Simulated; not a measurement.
# F6Rb2Co, PBE: a self-consistent calculation at fixed positions

Program: an electronic-structure code (development build), plane waves with its own PAW datasets. The cell is strained, with displaced atoms. It was generated, and needn't be a real material.

## Input

Lengths are in Å, energies in eV and positions fractional. Keys for the starting density, mixing and convergence are left out.

```yaml
crystal:
  lattice:
    - [-0.163769, 4.305927, 4.230813]
    - [4.047865, -0.054796, 4.12184]
    - [4.100614, 4.249703, -0.107545]
  atoms:
    - { symbol: F, position: [0.80103, 0.182277, 0.207901] }
    - { symbol: F, position: [0.208451, 0.795262, 0.194327] }
    - { symbol: F, position: [0.188186, 0.803113, 0.803453] }
    - { symbol: F, position: [0.815569, 0.192969, 0.805302] }
    - { symbol: F, position: [0.198227, 0.182797, 0.801974] }
    - { symbol: F, position: [0.811582, 0.813513, 0.186593] }
    - { symbol: Rb, position: [0.258359, 0.245329, 0.240401] }
    - { symbol: Rb, position: [0.752831, 0.758041, 0.740064] }
    - { symbol: Co, position: [0.996613, 0.007023, 0.009772] }
kpoints:
  mp_grid: { grid: [4, 4, 4], shift: [0.0, 0.0, 0.0] }
magnetization:
  spin_polarized: false
scf:
  occupations: { method: fermi_dirac }
  lower_state_search: "off"
hamiltonian:
  pseudopotentials: { kind: paw }
  xc: pbe
basis:
  ecutwfc: 420
```

## Result

- Free energy: -16511.9697 eV per cell, -1834.6633 eV per atom (its zero depends on the PAW datasets)
- Energy extrapolated to zero smearing: -16511.8386 eV per cell
- Valence electrons: 77
- k-points at the start of the run: 36
- Spin: not polarised

Electrons near each atom are the smooth valence density's integral over a sphere (radii in Å: F 0.96, Rb 1.40, Co 1.39). The spheres may overlap, only waves up to 11 Å⁻¹ are summed, and the values aren't ionic charges.

| Atom | Electrons |
|---|---|
| F 1 | 6.91 |
| F 2 | 6.77 |
| F 3 | 6.78 |
| F 4 | 6.81 |
| F 5 | 6.86 |
| F 6 | 6.87 |
| Rb 7 | 7.46 |
| Rb 8 | 7.46 |
| Co 9 | 22.50 |

Long-wave Fourier components of the smooth valence density, as its integral over the cell times exp(-iG·r), in electrons:

| h k l | d, Å | Re | Im |
|---|---|---|---|
| 1 0 0 | 5.011 | 27.7 | -0.06 |
| 0 0 1 | 4.924 | 27.4 | -0.82 |
| 0 1 0 | 4.838 | 29.0 | -0.14 |
| 1 1 1 | 4.755 | 27.9 | -1.09 |
| 1 0 1 | 4.304 | 17.6 | -0.11 |
| 1 1 0 | 4.226 | 18.3 | 0.90 |
| 0 1 1 | 4.151 | 17.5 | -1.08 |
| 1 0 -1 | 3.041 | 14.7 | -0.71 |
| 1 -1 0 | 3.028 | 14.9 | 1.20 |
| 0 1 -1 | 3.016 | 15.1 | 0.39 |
| 2 1 1 | 3.014 | 15.3 | 0.98 |
| 1 1 2 | 2.949 | 14.0 | -0.34 |
| 1 2 1 | 2.888 | 15.1 | -2.45 |
| 2 0 1 | 2.614 | 10.6 | 1.11 |

This state isn't known to be the ground state.
